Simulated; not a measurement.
# N4Ba2Ti2, PBE: a self-consistent calculation at fixed positions

Program: an electronic-structure code (development build), plane waves with its own PAW datasets. The cell is a known structure type with other elements put in, at an estimated volume. It was generated, and needn't be a real material.

## Input

Lengths are in Å, energies in eV and positions fractional. Keys for the starting density, mixing and convergence are left out.

```yaml
crystal:
  lattice:
    - [2.91369179, 4.66902015, 0.0]
    - [2.91369179, -4.66902015, 0.0]
    - [0.0, 0.0, -4.83159792]
  atoms:
    - { symbol: "N", position: [0.33, 0.17, 0.75] }
    - { symbol: "N", position: [0.67, 0.83, 0.25] }
    - { symbol: "N", position: [0.17, 0.33, 0.25] }
    - { symbol: "N", position: [0.83, 0.67, 0.75] }
    - { symbol: Ba, position: [0.345, 0.655, 0.75] }
    - { symbol: Ba, position: [0.655, 0.345, 0.25] }
    - { symbol: Ti, position: [0.0, 0.0, 0.0], spin: 1, spin_axis: [-0.5331, -0.84185, 0.08427] }
    - { symbol: Ti, position: [0.0, 0.0, 0.5], spin: 1, spin_axis: [0.28077, 0.88687, -0.36692] }
kpoints:
  mp_grid: { grid: [4, 4, 4], shift: [0.0, 0.0, 0.0] }
magnetization:
  noncollinear: true
  spin_orbit: false
scf:
  occupations: { method: fermi_dirac }
hamiltonian:
  pseudopotentials: { kind: paw }
  xc: pbe
basis:
  ecutwfc: 420
```

## Result

- Free energy: -18437.3849 eV per cell, -2304.6731 eV per atom (its zero depends on the PAW datasets)
- Energy extrapolated to zero smearing: -18437.2895 eV per cell
- Valence electrons: 64
- k-points at the start of the run: 21
- Spin: spinor wavefunctions, with every site's spin moment under 0.01 μB

Electrons near each atom are the smooth valence density's integral over a sphere (radii in Å: N 1.02, Ba 1.40, Ti 1.40). The spheres may overlap, only waves up to 11 Å⁻¹ are summed, and the values aren't ionic charges.

| Atom | Electrons |
|---|---|
| N 1 | 4.76 |
| N 2 | 4.76 |
| N 3 | 4.76 |
| N 4 | 4.76 |
| Ba 5 | 7.49 |
| Ba 6 | 7.49 |
| Ti 7 | 11.74 |
| Ti 8 | 11.74 |

Long-wave Fourier components of the smooth valence density, as its integral over the cell times exp(-iG·r), in electrons:

| h k l | d, Å | Re | Im |
|---|---|---|---|
| 0 1 0 | 4.944 | 12.0 | 0.00 |
| 1 0 0 | 4.944 | 12.0 | 0.00 |
| 1 -1 0 | 4.669 | 23.9 | 0.00 |
| 0 1 1 | 3.455 | -7.34 | 0.00 |
| 0 1 -1 | 3.455 | 7.34 | 0.00 |
| 1 0 1 | 3.455 | 7.34 | 0.00 |
| 1 0 -1 | 3.455 | -7.34 | 0.00 |
| 1 -1 1 | 3.357 | 5.09 | 0.00 |
| 1 -1 -1 | 3.357 | -5.09 | 0.00 |
| 1 1 0 | 2.914 | 7.14 | 0.00 |
| 1 -2 0 | 2.746 | 19.5 | 0.00 |
| 2 -1 0 | 2.746 | 19.5 | 0.00 |
| 0 2 0 | 2.472 | 4.64 | 0.00 |
| 2 0 0 | 2.472 | 4.64 | 0.00 |

This state isn't known to be the ground state.
